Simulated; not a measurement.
# F8Na2Te2, r2SCAN: a self-consistent calculation at fixed positions

Program: an electronic-structure code (development build), plane waves with its own PAW datasets. The cell is a known structure type with other elements put in, at an estimated volume. It was generated, and needn't be a real material.

## Input

Lengths are in Å, energies in eV and positions fractional. Keys for the starting density, mixing and convergence are left out.

```yaml
crystal:
  lattice:
    - [0.0, 5.931679, 0.0]
    - [5.931679, 0.0, 0.0]
    - [2.96584, 2.96584, -5.516251]
  atoms:
    - { symbol: F, position: [0.812, 0.312, 0.73] }
    - { symbol: F, position: [0.312, 0.458, 0.73] }
    - { symbol: F, position: [0.458, 0.958, 0.73] }
    - { symbol: F, position: [0.958, 0.812, 0.73] }
    - { symbol: F, position: [0.688, 0.542, 0.27] }
    - { symbol: F, position: [0.188, 0.688, 0.27] }
    - { symbol: F, position: [0.042, 0.188, 0.27] }
    - { symbol: F, position: [0.542, 0.042, 0.27] }
    - { symbol: Na, position: [0.25, 0.25, 0.5] }
    - { symbol: Na, position: [0.75, 0.75, 0.5] }
    - { symbol: Te, position: [0.5, 0.0, 0.0] }
    - { symbol: Te, position: [0.0, 0.5, 0.0] }
kpoints:
  mp_grid: { grid: [4, 4, 3], shift: [0.0, 0.0, 0.5] }
magnetization:
  spin_polarized: false
scf:
  occupations: { method: gaussian, width: 0.086 }
  lower_state_search: "off"
hamiltonian:
  pseudopotentials: { kind: paw }
  xc: r2scan
basis:
  ecutwfc: 500
```

## Result

- Free energy: -23447.6562 eV per cell, -1953.9714 eV per atom (its zero depends on the PAW datasets)
- Energy extrapolated to zero smearing: -23447.6095 eV per cell
- Valence electrons: 106
- k-points at the start of the run: 17
- Spin: not polarised

Electrons near each atom are the smooth valence density's integral over a sphere (radii in Å: F 0.96, Na 1.40, Te 1.40). The spheres may overlap, only waves up to 11 Å⁻¹ are summed, and the values aren't ionic charges.

| Atom | Electrons |
|---|---|
| F 1 | 6.70 |
| F 2 | 6.70 |
| F 3 | 6.70 |
| F 4 | 6.70 |
| F 5 | 6.70 |
| F 6 | 6.70 |
| F 7 | 6.70 |
| F 8 | 6.70 |
| Na 9 | 8.19 |
| Na 10 | 8.19 |
| Te 11 | 13.86 |
| Te 12 | 13.86 |

Long-wave Fourier components of the smooth valence density, as its integral over the cell times exp(-iG·r), in electrons:

| h k l | d, Å | Re | Im |
|---|---|---|---|
| 0 0 1 | 5.516 | 3.36 | 0.00 |
| 1 1 1 | 4.194 | -17.9 | 0.00 |
| 1 -1 0 | 4.194 | -17.9 | 0.00 |
| 1 -1 1 | 3.339 | -32.7 | 0.00 |
| 1 -1 -1 | 3.339 | -32.7 | 0.00 |
| 1 1 0 | 3.339 | -32.7 | 0.00 |
| 1 1 2 | 3.339 | -32.7 | 0.00 |
| 0 2 1 | 2.966 | 4.77 | 0.00 |
| 2 0 1 | 2.966 | 4.77 | 0.00 |
| 0 0 2 | 2.758 | -10.4 | 0.00 |
| 0 2 0 | 2.612 | 6.66 | 0.00 |
| 0 2 2 | 2.612 | 6.66 | 0.00 |
| 2 0 0 | 2.612 | 6.66 | 0.00 |
| 2 0 2 | 2.612 | 6.66 | 0.00 |

This state isn't known to be the ground state.
